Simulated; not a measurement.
# Se3Hg4, r2SCAN: a self-consistent calculation at fixed positions

Program: an electronic-structure code (development build), plane waves with its own PAW datasets. The cell is a crystal's, with a point defect. It was generated, and needn't be a real material.

## Input

Lengths are in Å, energies in eV and positions fractional. Keys for the starting density, mixing and convergence are left out.

```yaml
crystal:
  lattice:
    - [-6.263717, 0.019875, 0.088669]
    - [-0.088669, -0.022375, 6.193839]
    - [3.067649, 6.166491, 3.03021]
  atoms:
    - { symbol: Se, position: [0.36568, 0.633659, 0.244632] }
    - { symbol: Se, position: [0.647339, 0.878021, 0.752431] }
    - { symbol: Se, position: [0.112761, 0.368638, 0.748955] }
    - { symbol: Hg, position: [0.014937, 0.981234, 0.010763] }
    - { symbol: Hg, position: [0.515089, 0.486701, 0.989678] }
    - { symbol: Hg, position: [0.744717, 0.762536, 0.491408] }
    - { symbol: Hg, position: [0.24214, 0.245765, 0.499073] }
kpoints:
  mp_grid: { grid: [3, 3, 3], shift: [0.0, 0.5, 0.5] }
magnetization:
  spin_polarized: false
scf:
  occupations: { method: fermi_dirac }
  lower_state_search: "off"
hamiltonian:
  pseudopotentials: { kind: paw }
  xc: r2scan
total_charge: -1
basis:
  ecutwfc: 500
```

## Result

- Free energy: -71737.7604 eV per cell, -10248.2515 eV per atom (its zero depends on the PAW datasets)
- Energy extrapolated to zero smearing: -71737.7023 eV per cell
- Valence electrons: 129
- k-points at the start of the run: 14
- Spin: not polarised

Electrons near each atom are the smooth valence density's integral over a sphere (radii in Å: Se 1.40, Hg 1.40). The spheres may overlap, only waves up to 11 Å⁻¹ are summed, and the values aren't ionic charges.

| Atom | Electrons |
|---|---|
| Se 1 | 15.05 |
| Se 2 | 15.05 |
| Se 3 | 15.02 |
| Hg 4 | 18.63 |
| Hg 5 | 18.53 |
| Hg 6 | 18.57 |
| Hg 7 | 18.54 |

Long-wave Fourier components of the smooth valence density, as its integral over the cell times exp(-iG·r), in electrons:

| h k l | d, Å | Re | Im |
|---|---|---|---|
| 0 0 1 | 6.187 | 0.57 | 13.3 |
| 1 0 0 | 5.602 | -6.90 | -8.40 |
| 1 0 -1 | 5.572 | 11.1 | -9.44 |
| 0 1 0 | 5.554 | -7.11 | 10.4 |
| 0 1 1 | 5.521 | 10.1 | 8.87 |
| 1 1 0 | 4.467 | -12.9 | 0.33 |
| 1 -1 -1 | 4.341 | 12.5 | -9.29 |
| 1 1 -1 | 3.623 | 57.8 | 36.0 |
| 1 1 1 | 3.621 | 56.9 | -34.7 |
| 1 -1 0 | 3.570 | 55.7 | 32.3 |
| 1 -1 -2 | 3.538 | 55.4 | -41.1 |
| 1 0 1 | 3.455 | -10.8 | 7.88 |
| 0 1 -1 | 3.445 | -11.8 | -5.50 |
| 1 0 -2 | 3.434 | 8.76 | 10.5 |

This state isn't known to be the ground state.
